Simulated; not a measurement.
# K2PbS2Ba8, PBE: a self-consistent calculation at fixed positions

Program: an electronic-structure code (development build), plane waves with its own PAW datasets. The cell is disordered. It was generated, and needn't be a real material.

## Input

Lengths are in Å, energies in eV and positions fractional. Keys for the starting density, mixing and convergence are left out.

```yaml
crystal:
  lattice:
    - [8.584335, 0.643389, -0.198888]
    - [0.014372, 6.582199, -0.375451]
    - [-1.515443, 0.053186, 7.391034]
  atoms:
    - { symbol: K, position: [0.140542, 0.654958, 0.302301] }
    - { symbol: K, position: [0.073387, 0.211577, 0.436446] }
    - { symbol: Pb, position: [0.923802, 0.850851, 0.520367] }
    - { symbol: S, position: [0.330087, 0.350486, 0.983747] }
    - { symbol: S, position: [0.341039, 0.900668, 0.685869] }
    - { symbol: Ba, position: [0.995823, 0.339527, 0.940422] }
    - { symbol: Ba, position: [0.39692, 0.446918, 0.654022] }
    - { symbol: Ba, position: [0.761562, 0.010278, 0.153584] }
    - { symbol: Ba, position: [0.406523, 0.101019, 0.283855] }
    - { symbol: Ba, position: [0.652234, 0.998986, 0.694113] }
    - { symbol: Ba, position: [0.75139, 0.47183, 0.53206] }
    - { symbol: Ba, position: [0.124621, 0.838157, 0.899713] }
    - { symbol: Ba, position: [0.649802, 0.513863, 0.068945] }
kpoints:
  mp_grid: { grid: [2, 3, 3], shift: [0.0, 0.5, 0.5] }
magnetization:
  spin_polarized: false
scf:
  occupations: { method: fermi_dirac }
  lower_state_search: "off"
hamiltonian:
  pseudopotentials: { kind: paw }
  xc: pbe
basis:
  ecutwfc: 420
```

## Result

- Free energy: -64380.3243 eV per cell, -4952.3326 eV per atom (its zero depends on the PAW datasets)
- Energy extrapolated to zero smearing: -64380.0868 eV per cell
- Valence electrons: 124
- k-points at the start of the run: 10
- Spin: not polarised

Electrons near each atom are the smooth valence density's integral over a sphere (radii in Å: K 1.40, Pb 1.40, S 1.32, Ba 1.40). The spheres may overlap, only waves up to 11 Å⁻¹ are summed, and the values aren't ionic charges.

| Atom | Electrons |
|---|---|
| K 1 | 7.97 |
| K 2 | 8.01 |
| Pb 3 | 12.38 |
| S 4 | 5.42 |
| S 5 | 5.36 |
| Ba 6 | 7.53 |
| Ba 7 | 7.54 |
| Ba 8 | 7.57 |
| Ba 9 | 7.51 |
| Ba 10 | 7.57 |
| Ba 11 | 7.54 |
| Ba 12 | 7.52 |
| Ba 13 | 7.50 |

Long-wave Fourier components of the smooth valence density, as its integral over the cell times exp(-iG·r), in electrons:

| h k l | d, Å | Re | Im |
|---|---|---|---|
| 1 0 0 | 8.375 | 9.72 | 1.96 |
| 0 0 1 | 7.352 | -10.0 | 2.16 |
| 0 1 0 | 6.569 | 4.93 | -0.59 |
| 1 0 -1 | 6.247 | -6.99 | 0.59 |
| 1 1 0 | 5.351 | 2.26 | 12.1 |
| 1 0 1 | 5.007 | -5.60 | -7.40 |
| 1 -1 0 | 5.004 | 6.08 | -5.83 |
| 0 1 -1 | 4.980 | -3.53 | -6.34 |
| 0 1 1 | 4.821 | -10.7 | -6.50 |
| 1 1 -1 | 4.717 | -0.32 | -9.61 |
| 1 -1 -1 | 4.358 | -4.02 | 2.59 |
| 2 0 0 | 4.188 | -0.86 | -0.35 |
| 2 0 -1 | 4.040 | 0.48 | -11.7 |
| 1 1 1 | 4.019 | 3.84 | 0.03 |

This state isn't known to be the ground state.
